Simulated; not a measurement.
# Cr2O6Cs2, r2SCAN +U: a self-consistent calculation at fixed positions

Program: an electronic-structure code (development build), plane waves with its own PAW datasets. The cell is a known structure type with other elements put in, at an estimated volume. It was generated, and needn't be a real material.

## Input

Lengths are in Å, energies in eV and positions fractional. Keys for the starting density, mixing and convergence are left out.

```yaml
crystal:
  lattice:
    - [0.0, 3.83641507, 3.83641507]
    - [3.83641507, 0.0, 3.83641507]
    - [3.83641507, 3.83641507, 0.0]
  atoms:
    - { symbol: Cr, position: [0.0, 0.0, 0.0], spin: 1.0 }
    - { symbol: Cr, position: [0.5, 0.5, 0.5], spin: 1.0 }
    - { symbol: O, position: [0.75, 0.25, 0.25] }
    - { symbol: O, position: [0.25, 0.75, 0.75] }
    - { symbol: O, position: [0.25, 0.75, 0.25] }
    - { symbol: O, position: [0.75, 0.25, 0.75] }
    - { symbol: O, position: [0.25, 0.25, 0.75] }
    - { symbol: O, position: [0.75, 0.75, 0.25] }
    - { symbol: Cs, position: [0.25, 0.25, 0.25] }
    - { symbol: Cs, position: [0.75, 0.75, 0.75] }
kpoints:
  mp_grid: { grid: [4, 4, 4], shift: [0.0, 0.0, 0.0] }
magnetization:
  spin_polarized: true
scf:
  occupations: { method: fermi_dirac, width: 0.0151 }
hamiltonian:
  pseudopotentials: { kind: paw }
  xc: r2scan
  hubbard:
    projectors: all-electron-ortho-atomic
    sites: [{ species: Cr, l: d, u_eff: 4.68 }]
basis:
  ecutwfc: 500
```

## Result

- Free energy: -21539.1800 eV per cell, -2153.9180 eV per atom (its zero depends on the PAW datasets)
- Energy extrapolated to zero smearing: -21539.1763 eV per cell
- Valence electrons: 82
- k-points at the start of the run: 36 (the crystal's symmetry wasn't imposed)
- Spin: collinear
- Total spin moment of the cell: about 2.0 μB

Electrons near each atom are the smooth valence density's integral over a sphere (radii in Å: Cr 1.40, O 0.95, Cs 1.40). The spheres may overlap, only waves up to 11 Å⁻¹ are summed, and the values aren't ionic charges. The spin moments are the program's own, from other spheres that don't overlap.

| Atom | Electrons | Spin moment, μB |
|---|---|---|
| Cr 1 | 14.52 | 2.17 |
| Cr 2 | 14.52 | 2.17 |
| O 3 | 5.71 | -0.43 |
| O 4 | 5.71 | -0.43 |
| O 5 | 5.71 | -0.43 |
| O 6 | 5.71 | -0.43 |
| O 7 | 5.71 | -0.43 |
| O 8 | 5.71 | -0.43 |
| Cs 9 | 6.83 | -0.25 |
| Cs 10 | 6.83 | -0.25 |

Long-wave Fourier components of the smooth valence density, as its integral over the cell times exp(-iG·r), in electrons:

| h k l | d, Å | Re | Im |
|---|---|---|---|
| 0 1 1 | 3.836 | 22.1 | 0.00 |
| 1 0 1 | 3.836 | 22.1 | 0.00 |
| 1 1 0 | 3.836 | 22.1 | 0.00 |
| 1 1 2 | 2.713 | 13.5 | 0.00 |
| 1 2 1 | 2.713 | 13.5 | 0.00 |
| 1 -1 0 | 2.713 | 13.5 | 0.00 |
| 2 1 1 | 2.713 | 13.5 | 0.00 |
| 0 1 -1 | 2.713 | 13.5 | 0.00 |
| 1 0 -1 | 2.713 | 13.5 | 0.00 |
| 0 2 0 | 2.215 | -8.39 | 0.00 |
| 2 0 0 | 2.215 | -8.39 | 0.00 |
| 2 2 2 | 2.215 | -8.39 | 0.00 |
| 0 0 2 | 2.215 | -8.39 | 0.00 |
| 0 2 2 | 1.918 | 30.4 | 0.00 |

This state isn't known to be the ground state.
